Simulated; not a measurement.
# CaSc3, PBE: a self-consistent calculation at fixed positions

Program: an electronic-structure code (development build), plane waves with its own PAW datasets. The cell is a known structure type with other elements put in, then strained and with its atoms displaced. It was generated, and needn't be a real material.

## Input

Lengths are in Å, energies in eV and positions fractional. Keys for the starting density, mixing and convergence are left out.

```yaml
crystal:
  lattice:
    - [4.459985, -0.01015, -0.008154]
    - [-0.01015, 4.448569, -0.025431]
    - [-0.008154, -0.025431, 4.472747]
  atoms:
    - { symbol: Ca, position: [0.99715, 0.009933, 0.013759] }
    - { symbol: Sc, position: [0.011479, 0.483701, 0.520969] }
    - { symbol: Sc, position: [0.495402, 0.005143, 0.503512] }
    - { symbol: Sc, position: [0.501368, 0.498193, 0.003303] }
kpoints:
  mp_grid: { grid: [4, 4, 4], shift: [0.0, 0.5, 0.5] }
magnetization:
  spin_polarized: false
scf:
  occupations: { method: fermi_dirac, width: 0.0515 }
  lower_state_search: "off"
hamiltonian:
  pseudopotentials: { kind: paw }
  xc: pbe
basis:
  ecutwfc: 420
```

## Result

- Free energy: -8222.5472 eV per cell, -2055.6368 eV per atom (its zero depends on the PAW datasets)
- Energy extrapolated to zero smearing: -8222.5076 eV per cell
- Valence electrons: 43
- k-points at the start of the run: 32
- Spin: not polarised

Electrons near each atom are the smooth valence density's integral over a sphere (radii in Å: Ca 1.40, Sc 1.40). The spheres may overlap, only waves up to 11 Å⁻¹ are summed, and the values aren't ionic charges.

| Atom | Electrons |
|---|---|
| Ca 1 | 8.76 |
| Sc 2 | 9.65 |
| Sc 3 | 9.64 |
| Sc 4 | 9.64 |

Long-wave Fourier components of the smooth valence density, as its integral over the cell times exp(-iG·r), in electrons:

| h k l | d, Å | Re | Im |
|---|---|---|---|
| 0 0 1 | 4.473 | -0.86 | 0.47 |
| 1 0 0 | 4.460 | -0.92 | -0.65 |
| 0 1 0 | 4.448 | -0.88 | -1.70 |
| 0 1 -1 | 3.172 | -0.88 | 1.51 |
| 1 0 -1 | 3.164 | -0.72 | 0.47 |
| 1 -1 0 | 3.157 | -0.59 | 1.05 |
| 1 0 1 | 3.152 | -0.56 | 1.14 |
| 1 1 0 | 3.142 | -0.69 | -0.40 |
| 0 1 1 | 3.136 | -0.74 | -0.62 |
| 1 -1 1 | 2.586 | 21.1 | -1.70 |
| 1 1 -1 | 2.584 | 21.2 | 1.33 |
| 1 -1 -1 | 2.572 | 21.1 | 1.03 |
| 1 1 1 | 2.558 | 21.0 | -1.41 |
| 0 0 2 | 2.236 | 18.2 | -2.37 |

This state isn't known to be the ground state.
